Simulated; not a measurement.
# Mo8N4, r2SCAN +U: a self-consistent calculation at fixed positions

Program: an electronic-structure code (development build), plane waves with its own PAW datasets. The cell is a slab in vacuum. It was generated, and needn't be a real material.

## Input

Lengths are in Å, energies in eV and positions fractional. Keys for the starting density, mixing and convergence are left out.

```yaml
crystal:
  lattice:
    - [4.328636, 0.0, 0.0]
    - [0.123811, 4.328525, 0.0]
    - [0.0, 0.0, 20.866553]
  atoms:
    - { symbol: Mo, position: [0.669952, 0.6354, 0.144316] }
    - { symbol: Mo, position: [0.145031, 0.142191, 0.338264] }
    - { symbol: Mo, position: [0.066593, 0.691345, 0.042407] }
    - { symbol: Mo, position: [0.62069, 0.121198, 0.231492] }
    - { symbol: Mo, position: [0.677619, 0.111055, 0.070896] }
    - { symbol: Mo, position: [0.20453, 0.641064, 0.243804] }
    - { symbol: Mo, position: [0.16321, 0.121861, 0.161662] }
    - { symbol: Mo, position: [0.650445, 0.59504, 0.354382] }
    - { symbol: "N", position: [0.133873, 0.132502, 0.044369] }
    - { symbol: "N", position: [0.651526, 0.626018, 0.248832] }
    - { symbol: "N", position: [0.152988, 0.650271, 0.144572] }
    - { symbol: "N", position: [0.562277, 0.16039, 0.352968] }
kpoints:
  mp_grid: { grid: [4, 4, 1], shift: [0.5, 0.5, 0.0] }
magnetization:
  spin_polarized: false
scf:
  occupations: { method: fermi_dirac }
  lower_state_search: "off"
hamiltonian:
  pseudopotentials: { kind: paw }
  xc: r2scan
  hubbard:
    projectors: all-electron-ortho-atomic
    sites: [{ species: Mo, l: d, u_eff: 1.59 }]
basis:
  ecutwfc: 500
```

## Result

- Free energy: -41258.8406 eV per cell, -3438.2367 eV per atom (its zero depends on the PAW datasets)
- Energy extrapolated to zero smearing: -41258.6486 eV per cell
- Valence electrons: 132
- k-points at the start of the run: 8
- Spin: not polarised

Electrons near each atom are the smooth valence density's integral over a sphere (radii in Å: Mo 1.40, N 1.02). The spheres may overlap, only waves up to 11 Å⁻¹ are summed, and the values aren't ionic charges.

| Atom | Electrons |
|---|---|
| Mo 1 | 12.99 |
| Mo 2 | 12.77 |
| Mo 3 | 12.78 |
| Mo 4 | 12.88 |
| Mo 5 | 12.82 |
| Mo 6 | 13.04 |
| Mo 7 | 12.97 |
| Mo 8 | 12.63 |
| N 9 | 4.93 |
| N 10 | 5.10 |
| N 11 | 5.12 |
| N 12 | 5.07 |

Eigenvalues of the Hubbard occupation matrices (for one spin):

- Mo 1 4d: 0.40 0.47 0.49 0.52 0.66
- Mo 2 4d: 0.35 0.41 0.49 0.53 0.73
- Mo 3 4d: 0.32 0.41 0.46 0.58 0.68
- Mo 4 4d: 0.34 0.49 0.51 0.56 0.66
- Mo 5 4d: 0.34 0.47 0.49 0.56 0.66
- Mo 6 4d: 0.41 0.48 0.49 0.53 0.62
- Mo 7 4d: 0.34 0.48 0.49 0.57 0.66
- Mo 8 4d: 0.33 0.41 0.51 0.61 0.64

Long-wave Fourier components of the smooth valence density, as its integral over the cell times exp(-iG·r), in electrons:

| h k l | d, Å | Re | Im |
|---|---|---|---|
| 0 0 1 | 20.867 | 32.9 | -96.5 |
| 0 0 2 | 10.433 | -28.0 | -23.8 |
| 0 0 3 | 6.955 | 9.00 | -11.5 |
| 0 0 4 | 5.217 | -10.4 | -18.6 |
| 0 1 0 | 4.329 | 3.51 | 1.84 |
| 1 0 0 | 4.327 | -0.18 | 1.12 |
| 0 1 1 | 4.238 | 5.82 | 4.83 |
| 0 1 -1 | 4.238 | 5.23 | 6.42 |
| 1 0 1 | 4.237 | 10.7 | 4.70 |
| 1 0 -1 | 4.237 | 10.0 | -6.24 |
| 0 0 5 | 4.173 | 3.63 | 2.62 |
| 0 1 2 | 3.998 | 10.0 | -3.79 |
| 0 1 -2 | 3.998 | -2.46 | 5.78 |
| 1 0 2 | 3.997 | 11.6 | -4.13 |

This state isn't known to be the ground state.
